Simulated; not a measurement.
# PrBi, r2SCAN: a self-consistent calculation at fixed positions

Program: an electronic-structure code (development build), plane waves with its own PAW datasets. The cell is a known structure type with other elements put in, at an estimated volume. It was generated, and needn't be a real material.

## Input

Lengths are in Å, energies in eV and positions fractional. Keys for the starting density, mixing and convergence are left out.

```yaml
crystal:
  lattice:
    - [4.024056, 0.0, 0.0]
    - [0.0, 4.024056, 0.0]
    - [0.0, 0.0, 4.024056]
  atoms:
    - { symbol: Pr, position: [0.5, 0.5, 0.5] }
    - { symbol: Bi, position: [0.0, 0.0, 0.0] }
kpoints:
  mp_grid: { grid: [5, 5, 5], shift: [0.5, 0.5, 0.5] }
magnetization:
  spin_polarized: false
scf:
  occupations: { method: gaussian, width: 0.0299 }
  lower_state_search: standard
hamiltonian:
  pseudopotentials: { kind: paw }
  xc: r2scan
basis:
  ecutwfc: 500
```

## Result

- Free energy: -19359.9186 eV per cell, -9679.9593 eV per atom (its zero depends on the PAW datasets)
- Energy extrapolated to zero smearing: -19359.9166 eV per cell
- Valence electrons: 28
- k-points at the start of the run: 63 (the crystal's symmetry wasn't imposed)
- Spin: not polarised

Electrons near each atom are the smooth valence density's integral over a sphere (radii in Å: Pr 1.40, Bi 1.40). The spheres may overlap, only waves up to 11 Å⁻¹ are summed, and the values aren't ionic charges.

| Atom | Electrons |
|---|---|
| Pr 1 | 10.35 |
| Bi 2 | 12.98 |

Long-wave Fourier components of the smooth valence density, as the integral over the cell of the density times exp(-iG·r), in electrons:

| h k l | d, Å | Re | Im |
|---|---|---|---|
| 0 0 1 | 4.024 | 2.60 | 0.00 |
| 0 1 0 | 4.024 | 2.60 | 0.00 |
| 1 0 0 | 4.024 | 2.60 | 0.00 |
| 0 1 1 | 2.845 | 12.6 | 0.00 |
| 0 1 -1 | 2.845 | 12.6 | 0.00 |
| 1 0 1 | 2.845 | 12.6 | 0.00 |
| 1 0 -1 | 2.845 | 12.6 | 0.00 |
| 1 1 0 | 2.845 | 12.6 | 0.00 |
| 1 -1 0 | 2.845 | 12.6 | 0.00 |
| 1 1 1 | 2.323 | 1.84 | 0.00 |
| 1 1 -1 | 2.323 | 1.88 | 0.00 |
| 1 -1 1 | 2.323 | 1.88 | 0.00 |
| 1 -1 -1 | 2.323 | 1.88 | 0.00 |
| 0 0 2 | 2.012 | 6.82 | 0.00 |

This state isn't known to be the ground state. Spin polarisation was switched off, and a magnetic state may lie much lower.
